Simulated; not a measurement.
# Na2C4Ag2N4, a composed functional: a self-consistent calculation at fixed positions

Program: an electronic-structure code (development build), plane waves with its own PAW datasets. The cell matches entry 2020359 of the Crystallography Open Database, at 1.000 times its volume per atom.

## Input

Lengths are in Å, energies in eV and positions fractional. Keys for the starting density, mixing and convergence are left out.

```yaml
crystal:
  lattice:
    - [0.0, 3.710358, 0.0]
    - [3.286317, -1.855179, 0.0]
    - [0.62055, 0.0, -17.336572]
  atoms:
    - { symbol: Na, position: [0.9611, 0.0, 0.25] }
    - { symbol: Na, position: [0.0389, 0.0, 0.75] }
    - { symbol: C, position: [0.8008, 0.3862, 0.8911] }
    - { symbol: C, position: [0.4146, 0.6138, 0.6089] }
    - { symbol: C, position: [0.1992, 0.6138, 0.1089] }
    - { symbol: C, position: [0.5854, 0.3862, 0.3911] }
    - { symbol: Ag, position: [0.5, 0.5, 0.5] }
    - { symbol: Ag, position: [0.0, 0.5, 0.0] }
    - { symbol: "N", position: [0.693, 0.3216, 0.8282] }
    - { symbol: "N", position: [0.3714, 0.6784, 0.6718] }
    - { symbol: "N", position: [0.307, 0.6784, 0.1718] }
    - { symbol: "N", position: [0.6286, 0.3216, 0.3282] }
kpoints:
  mp_grid: { grid: [6, 6, 1], shift: [0.0, 0.0, 0.5] }
magnetization:
  spin_polarized: false
scf:
  occupations: { method: cold, width: 0.0688 }
  lower_state_search: "off"
hamiltonian:
  pseudopotentials: { kind: paw }
  xc: { exchange: r2scan, correlation: pbe }
basis:
  ecutwfc: 500
```

## Result

- Free energy: -20730.4495 eV per cell, -1727.5375 eV per atom (its zero depends on the PAW datasets)
- Energy extrapolated to zero smearing: -20730.4495 eV per cell
- Valence electrons: 92
- k-points at the start of the run: 13
- Spin: not polarised

Electrons near each atom are the smooth valence density's integral over a sphere (radii in Å: Na 1.40, C 1.06, Ag 1.40, N 1.02). The spheres may overlap, only waves up to 11 Å⁻¹ are summed, and the values aren't ionic charges.

| Atom | Electrons |
|---|---|
| Na 1 | 8.23 |
| Na 2 | 8.23 |
| C 3 | 4.68 |
| C 4 | 4.68 |
| C 5 | 4.68 |
| C 6 | 4.68 |
| Ag 7 | 18.29 |
| Ag 8 | 18.29 |
| N 9 | 5.38 |
| N 10 | 5.38 |
| N 11 | 5.38 |
| N 12 | 5.38 |

Long-wave Fourier components of the smooth valence density, as its integral over the cell times exp(-iG·r), in electrons:

| h k l | d, Å | Re | Im |
|---|---|---|---|
| 0 0 2 | 8.668 | 11.2 | 0.00 |
| 0 0 4 | 4.334 | 28.3 | 0.00 |
| 0 1 0 | 3.284 | -26.9 | 0.00 |
| 1 0 0 | 3.231 | 3.06 | 0.00 |
| 1 -1 0 | 3.231 | 3.06 | 0.00 |
| 1 0 1 | 3.186 | 32.5 | 0.00 |
| 1 -1 -1 | 3.186 | -32.5 | 0.00 |
| 1 0 -1 | 3.166 | 31.1 | 0.00 |
| 1 -1 1 | 3.166 | -31.1 | 0.00 |
| 0 1 2 | 3.108 | -21.0 | 0.00 |
| 1 0 2 | 3.045 | -25.5 | 0.00 |
| 1 -1 -2 | 3.045 | -25.5 | 0.00 |
| 0 1 -2 | 3.035 | -53.2 | 0.00 |
| 1 0 -2 | 3.010 | 6.47 | 0.00 |

This state isn't known to be the ground state.
